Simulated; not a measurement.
# K4Os2As12P, BLYP: a self-consistent calculation at fixed positions

Program: an electronic-structure code (development build), plane waves with its own PAW datasets. The cell is a crystal's, with a point defect. It was generated, and needn't be a real material.

## Input

Lengths are in Å, energies in eV and positions fractional. Keys for the starting density, mixing and convergence are left out.

```yaml
crystal:
  lattice:
    - [-4.693547, -0.000463, 4.693479]
    - [4.687308, -0.001411, 4.687241]
    - [-0.000948, 9.38935, -0.001874]
  atoms:
    - { symbol: K, position: [0.030327, 0.509131, 0.243039] }
    - { symbol: K, position: [0.505917, 0.020501, 0.760331] }
    - { symbol: K, position: [0.003557, 0.479028, 0.752348] }
    - { symbol: K, position: [0.497988, 0.011429, 0.222342] }
    - { symbol: Os, position: [0.977356, 0.991462, 0.9967] }
    - { symbol: Os, position: [0.482474, 0.490453, 0.494971] }
    - { symbol: As, position: [0.231029, 0.732362, 0.489149] }
    - { symbol: As, position: [0.736477, 0.261184, 0.992991] }
    - { symbol: As, position: [0.008527, 0.991933, 0.224977] }
    - { symbol: As, position: [0.509518, 0.516243, 0.756734] }
    - { symbol: As, position: [0.233864, 0.761328, 0.997227] }
    - { symbol: As, position: [0.735449, 0.280166, 0.513293] }
    - { symbol: As, position: [0.979493, 0.009057, 0.753266] }
    - { symbol: As, position: [0.526648, 0.498464, 0.271261] }
    - { symbol: As, position: [0.242552, 0.252946, 0.972962] }
    - { symbol: As, position: [0.771222, 0.744857, 0.490555] }
    - { symbol: As, position: [0.250342, 0.265209, 0.498261] }
    - { symbol: As, position: [0.777839, 0.752314, 0.003702] }
    - { symbol: P, position: [0.938608, 0.953285, 0.513067] }
kpoints:
  mp_grid: { grid: [3, 3, 2], shift: [0.5, 0.0, 0.5] }
magnetization:
  spin_polarized: false
scf:
  occupations: { method: fermi_dirac }
  lower_state_search: "off"
hamiltonian:
  pseudopotentials: { kind: paw }
  xc: blyp
total_charge: 2
basis:
  ecutwfc: 420
```

## Result

- Free energy: -88159.4929 eV per cell, -4639.9733 eV per atom (its zero depends on the PAW datasets)
- Energy extrapolated to zero smearing: -88159.2633 eV per cell
- Valence electrons: 251
- k-points at the start of the run: 9
- Spin: not polarised

Electrons near each atom are the smooth valence density's integral over a sphere (radii in Å: K 1.40, Os 1.40, As 1.40, P 1.39). The spheres may overlap, only waves up to 11 Å⁻¹ are summed, and the values aren't ionic charges.

| Atom | Electrons |
|---|---|
| K 1 | 7.92 |
| K 2 | 7.91 |
| K 3 | 7.94 |
| K 4 | 7.89 |
| Os 5 | 15.94 |
| Os 6 | 15.87 |
| As 7 | 14.11 |
| As 8 | 13.89 |
| As 9 | 14.28 |
| As 10 | 13.82 |
| As 11 | 14.02 |
| As 12 | 14.26 |
| As 13 | 14.24 |
| As 14 | 14.29 |
| As 15 | 13.85 |
| As 16 | 14.73 |
| As 17 | 14.26 |
| As 18 | 14.41 |
| P 19 | 5.75 |

Long-wave Fourier components of the smooth valence density, as its integral over the cell times exp(-iG·r), in electrons:

| h k l | d, Å | Re | Im |
|---|---|---|---|
| 0 0 1 | 9.389 | -0.84 | 2.79 |
| 1 0 0 | 6.638 | 9.00 | 4.28 |
| 0 1 0 | 6.629 | -2.02 | 0.29 |
| 1 0 -1 | 5.420 | 27.9 | 1.18 |
| 1 0 1 | 5.420 | 24.0 | 2.21 |
| 0 1 -1 | 5.416 | 26.1 | -0.62 |
| 0 1 1 | 5.414 | 40.2 | 1.49 |
| 0 0 2 | 4.695 | 51.3 | 6.39 |
| 1 -1 0 | 4.690 | 50.9 | -7.53 |
| 1 1 0 | 4.690 | 49.7 | 12.5 |
| 1 1 -1 | 4.197 | -3.54 | -2.68 |
| 1 -1 1 | 4.196 | -10.2 | -0.18 |
| 1 -1 -1 | 4.196 | 1.91 | -0.83 |
| 1 1 1 | 4.195 | -1.36 | -2.57 |

This state isn't known to be the ground state.
